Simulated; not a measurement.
# BeFe, PBE: a self-consistent calculation at fixed positions

Program: an electronic-structure code (development build), plane waves with its own PAW datasets. The cell is a known structure type with other elements put in, then strained and with its atoms displaced. It was generated, and needn't be a real material.

## Input

Lengths are in Å, energies in eV and positions fractional. Keys for the starting density, mixing and convergence are left out.

```yaml
crystal:
  lattice:
    - [2.688596, 0.019966, 0.002383]
    - [0.019966, 2.604043, -0.089009]
    - [0.002383, -0.089009, 2.547909]
  atoms:
    - { symbol: Be, position: [0.93743, 0.902561, 0.008697] }
    - { symbol: Fe, position: [0.504902, 0.463329, 0.50149] }
kpoints:
  mp_grid: { grid: [7, 7, 7], shift: [0.5, 0.5, 0.5] }
magnetization:
  spin_polarized: false
scf:
  occupations: { method: fermi_dirac, width: 0.0835 }
  lower_state_search: "off"
hamiltonian:
  pseudopotentials: { kind: paw }
  xc: pbe
basis:
  ecutwfc: 420
```

## Result

- Free energy: -4573.0151 eV per cell, -2286.5075 eV per atom (its zero depends on the PAW datasets)
- Energy extrapolated to zero smearing: -4572.9716 eV per cell
- Valence electrons: 18
- k-points at the start of the run: 172
- Spin: not polarised

Electrons near each atom are the smooth valence density's integral over a sphere (radii in Å: Be 1.31, Fe 1.40). The spheres may overlap, only waves up to 11 Å⁻¹ are summed, and the values aren't ionic charges.

| Atom | Electrons |
|---|---|
| Be 1 | 2.82 |
| Fe 2 | 16.29 |

Long-wave Fourier components of the smooth valence density, as its integral over the cell times exp(-iG·r), in electrons:

| h k l | d, Å | Re | Im |
|---|---|---|---|
| 1 0 0 | 2.688 | -10.3 | 0.56 |
| 0 1 0 | 2.599 | -9.84 | -2.11 |
| 0 0 1 | 2.543 | -9.89 | 0.07 |
| 0 1 -1 | 1.884 | 7.64 | 1.89 |
| 1 1 0 | 1.883 | 7.67 | 1.58 |
| 1 -1 0 | 1.855 | 7.48 | -2.00 |
| 1 0 1 | 1.850 | 7.69 | -0.29 |
| 1 0 -1 | 1.845 | 7.67 | -0.15 |
| 0 1 1 | 1.758 | 7.04 | 1.58 |
| 1 1 -1 | 1.550 | -6.11 | -1.35 |
| 1 -1 1 | 1.536 | -5.98 | 1.66 |
| 1 1 1 | 1.480 | -5.74 | -1.18 |
| 1 -1 -1 | 1.463 | -5.60 | 1.43 |
| 2 0 0 | 1.344 | 4.89 | -0.34 |

This state isn't known to be the ground state.
